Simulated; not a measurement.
# Ba3K2S7, r2SCAN: a self-consistent calculation at fixed positions

Program: an electronic-structure code (development build), plane waves with its own PAW datasets. The cell is a known structure type with other elements put in, at an estimated volume. It was generated, and needn't be a real material.

## Input

Lengths are in Å, energies in eV and positions fractional. Keys for the starting density, mixing and convergence are left out.

```yaml
crystal:
  lattice:
    - [0.0, 5.194598, 0.0]
    - [5.194598, 0.0, 0.0]
    - [2.597299, 2.597299, -13.251769]
  atoms:
    - { symbol: Ba, position: [0.0, 0.0, 0.0] }
    - { symbol: Ba, position: [0.1818, 0.1818, 0.6364] }
    - { symbol: Ba, position: [0.8182, 0.8182, 0.3636] }
    - { symbol: K, position: [0.40042, 0.40042, 0.19916] }
    - { symbol: K, position: [0.59958, 0.59958, 0.80084] }
    - { symbol: S, position: [0.9048, 0.4048, 0.1904] }
    - { symbol: S, position: [0.4048, 0.9048, 0.1904] }
    - { symbol: S, position: [0.0952, 0.5952, 0.8096] }
    - { symbol: S, position: [0.5952, 0.0952, 0.8096] }
    - { symbol: S, position: [0.3023, 0.3023, 0.3954] }
    - { symbol: S, position: [0.6977, 0.6977, 0.6046] }
    - { symbol: S, position: [0.5, 0.5, 0.0] }
kpoints:
  mp_grid: { grid: [4, 4, 2], shift: [0.5, 0.5, 0.5] }
magnetization:
  spin_polarized: false
scf:
  occupations: { method: fermi_dirac }
  lower_state_search: "off"
hamiltonian:
  pseudopotentials: { kind: paw }
  xc: r2scan
basis:
  ecutwfc: 500
```

## Result

- Free energy: -27326.9924 eV per cell, -2277.2494 eV per atom (its zero depends on the PAW datasets)
- Energy extrapolated to zero smearing: -27326.7439 eV per cell
- Valence electrons: 90
- k-points at the start of the run: 10
- Spin: not polarised

Electrons near each atom are the smooth valence density's integral over a sphere (radii in Å: Ba 1.40, K 1.40, S 1.32). The spheres may overlap, only waves up to 11 Å⁻¹ are summed, and the values aren't ionic charges.

| Atom | Electrons |
|---|---|
| Ba 1 | 7.25 |
| Ba 2 | 7.27 |
| Ba 3 | 7.27 |
| K 4 | 8.26 |
| K 5 | 8.26 |
| S 6 | 5.13 |
| S 7 | 5.13 |
| S 8 | 5.13 |
| S 9 | 5.13 |
| S 10 | 5.15 |
| S 11 | 5.15 |
| S 12 | 5.06 |

Long-wave Fourier components of the smooth valence density, as its integral over the cell times exp(-iG·r), in electrons:

| h k l | d, Å | Re | Im |
|---|---|---|---|
| 0 0 1 | 13.252 | 7.62 | 0.00 |
| 0 0 2 | 6.626 | -14.4 | 0.00 |
| 0 1 0 | 5.098 | -7.34 | 0.00 |
| 0 1 1 | 5.098 | -7.34 | 0.00 |
| 1 0 0 | 5.098 | -7.34 | 0.00 |
| 1 0 1 | 5.098 | -7.34 | 0.00 |
| 0 1 2 | 4.478 | 1.66 | 0.00 |
| 0 1 -1 | 4.478 | 1.66 | 0.00 |
| 1 0 2 | 4.478 | 1.66 | 0.00 |
| 1 0 -1 | 4.478 | 1.66 | 0.00 |
| 0 0 3 | 4.417 | -3.25 | 0.00 |
| 0 1 3 | 3.710 | 13.7 | 0.00 |
| 0 1 -2 | 3.710 | 13.7 | 0.00 |
| 1 0 3 | 3.710 | 13.7 | 0.00 |

This state isn't known to be the ground state.
